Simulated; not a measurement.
# CsF11Zr2Pd, r2SCAN: a self-consistent calculation at fixed positions

Program: an electronic-structure code (development build), plane waves with its own PAW datasets. The cell is a known structure type with other elements put in, at an estimated volume. It was generated, and needn't be a real material.

## Input

Lengths are in Å, energies in eV and positions fractional. Keys for the starting density, mixing and convergence are left out.

```yaml
crystal:
  lattice:
    - [5.935595, -2.042618, 5.109913]
    - [-0.825516, 5.888787, 0.0]
    - [-2.250233, -2.042618, 5.109913]
  atoms:
    - { symbol: Cs, position: [0.0, 0.0, 0.0] }
    - { symbol: F, position: [0.3479, 0.7396, 0.2608] }
    - { symbol: F, position: [0.6521, 0.2604, 0.7392] }
    - { symbol: F, position: [0.5, 0.5, 0.5] }
    - { symbol: F, position: [0.6985, 0.2033, 0.2204] }
    - { symbol: F, position: [0.3015, 0.7967, 0.7796] }
    - { symbol: Zr, position: [0.2313, 0.4993, 0.5007] }
    - { symbol: Zr, position: [0.7687, 0.5007, 0.4993] }
    - { symbol: Pd, position: [0.5, 0.0, 0.0] }
    - { symbol: F, position: [0.9998, 0.3344, 0.3351] }
    - { symbol: F, position: [0.0002, 0.6656, 0.6649] }
    - { symbol: F, position: [0.3011, 0.2207, 0.2026] }
    - { symbol: F, position: [0.6989, 0.7793, 0.7974] }
    - { symbol: F, position: [0.1098, 0.2662, 0.7336] }
    - { symbol: F, position: [0.8902, 0.7338, 0.2664] }
kpoints:
  mp_grid: { grid: [3, 4, 4], shift: [0.5, 0.0, 0.0] }
magnetization:
  spin_polarized: false
scf:
  occupations: { method: gaussian, width: 0.0241 }
  lower_state_search: "off"
hamiltonian:
  pseudopotentials: { kind: paw }
  xc: r2scan
basis:
  ecutwfc: 500
```

## Result

- Free energy: -29983.3823 eV per cell, -1998.8922 eV per atom (its zero depends on the PAW datasets)
- Energy extrapolated to zero smearing: -29983.3768 eV per cell
- Valence electrons: 128
- k-points at the start of the run: 26
- Spin: not polarised

Electrons near each atom are the smooth valence density's integral over a sphere (radii in Å: Cs 1.40, F 0.96, Zr 1.40, Pd 1.40). The spheres may overlap, only waves up to 11 Å⁻¹ are summed, and the values aren't ionic charges.

| Atom | Electrons |
|---|---|
| Cs 1 | 6.97 |
| F 2 | 6.73 |
| F 3 | 6.73 |
| F 4 | 6.76 |
| F 5 | 6.72 |
| F 6 | 6.72 |
| Zr 7 | 10.01 |
| Zr 8 | 10.01 |
| Pd 9 | 16.72 |
| F 10 | 6.79 |
| F 11 | 6.79 |
| F 12 | 6.72 |
| F 13 | 6.72 |
| F 14 | 6.78 |
| F 15 | 6.78 |

Long-wave Fourier components of the smooth valence density, as its integral over the cell times exp(-iG·r), in electrons:

| h k l | d, Å | Re | Im |
|---|---|---|---|
| 1 0 0 | 7.275 | -5.85 | 0.00 |
| 0 1 0 | 5.468 | -5.41 | 0.00 |
| 0 0 1 | 5.467 | -5.43 | 0.00 |
| 1 -1 0 | 5.110 | -15.5 | 0.00 |
| 1 0 1 | 5.110 | -15.5 | 0.00 |
| 1 -1 1 | 4.705 | -8.76 | 0.00 |
| 0 1 -1 | 4.288 | 53.8 | 0.00 |
| 1 1 0 | 3.881 | -11.0 | 0.00 |
| 1 0 -1 | 3.881 | -11.1 | 0.00 |
| 2 -1 1 | 3.682 | -0.95 | 0.00 |
| 2 0 0 | 3.638 | 0.99 | 0.00 |
| 0 1 1 | 3.548 | 33.2 | 0.00 |
| 2 -1 0 | 3.515 | 35.9 | 0.00 |
| 2 0 1 | 3.515 | 35.8 | 0.00 |

This state isn't known to be the ground state.
